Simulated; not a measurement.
# Hf, a composed functional: a self-consistent calculation at fixed positions

Program: an electronic-structure code (development build), plane waves with its own PAW datasets. The cell matches entry 1534929 of the Crystallography Open Database, at 1.034 times its volume per atom.

## Input

Lengths are in Å, energies in eV and positions fractional. Keys for the starting density, mixing and convergence are left out.

```yaml
crystal:
  lattice:
    - [0.0, 2.24480501, 2.24480501]
    - [2.24480501, 0.0, 2.24480501]
    - [2.24480501, 2.24480501, 0.0]
  atoms:
    - { symbol: Hf, position: [0.0, 0.0, 0.0] }
kpoints:
  mp_grid: { grid: [7, 7, 7], shift: [0.0, 0.0, 0.0] }
magnetization:
  spin_polarized: false
scf:
  occupations: { method: fermi_dirac }
  lower_state_search: "off"
hamiltonian:
  pseudopotentials: { kind: paw }
  xc: { exchange: pbe, correlation: lda }
basis:
  ecutwfc: 420
```

## Result

- Free energy: -15805.1001 eV per cell, -15805.1001 eV per atom (its zero depends on the PAW datasets)
- Energy extrapolated to zero smearing: -15805.0721 eV per cell
- Valence electrons: 26
- k-points at the start of the run: 20
- Spin: not polarised

Electrons near each atom are the smooth valence density's integral over a sphere (radii in Å: Hf 1.40). The spheres may overlap, only waves up to 11 Å⁻¹ are summed, and the values aren't ionic charges.

| Atom | Electrons |
|---|---|
| Hf 1 | 24.03 |

Long-wave Fourier components of the smooth valence density, as its integral over the cell times exp(-iG·r), in electrons:

| h k l | d, Å | Re | Im |
|---|---|---|---|
| 1 1 1 | 2.592 | 15.6 | 0.00 |
| 0 0 1 | 2.592 | 15.6 | 0.00 |
| 0 1 0 | 2.592 | 15.6 | 0.00 |
| 1 0 0 | 2.592 | 15.6 | 0.00 |
| 0 1 1 | 2.245 | 13.7 | 0.00 |
| 1 0 1 | 2.245 | 13.7 | 0.00 |
| 1 1 0 | 2.245 | 13.7 | 0.00 |
| 1 2 1 | 1.587 | 8.77 | 0.00 |
| 2 1 1 | 1.587 | 8.77 | 0.00 |
| 0 1 -1 | 1.587 | 8.77 | 0.00 |
| 1 0 -1 | 1.587 | 8.77 | 0.00 |
| 1 1 2 | 1.587 | 8.77 | 0.00 |
| 1 -1 0 | 1.587 | 8.77 | 0.00 |
| 2 2 1 | 1.354 | 6.23 | 0.00 |

This state isn't known to be the ground state.
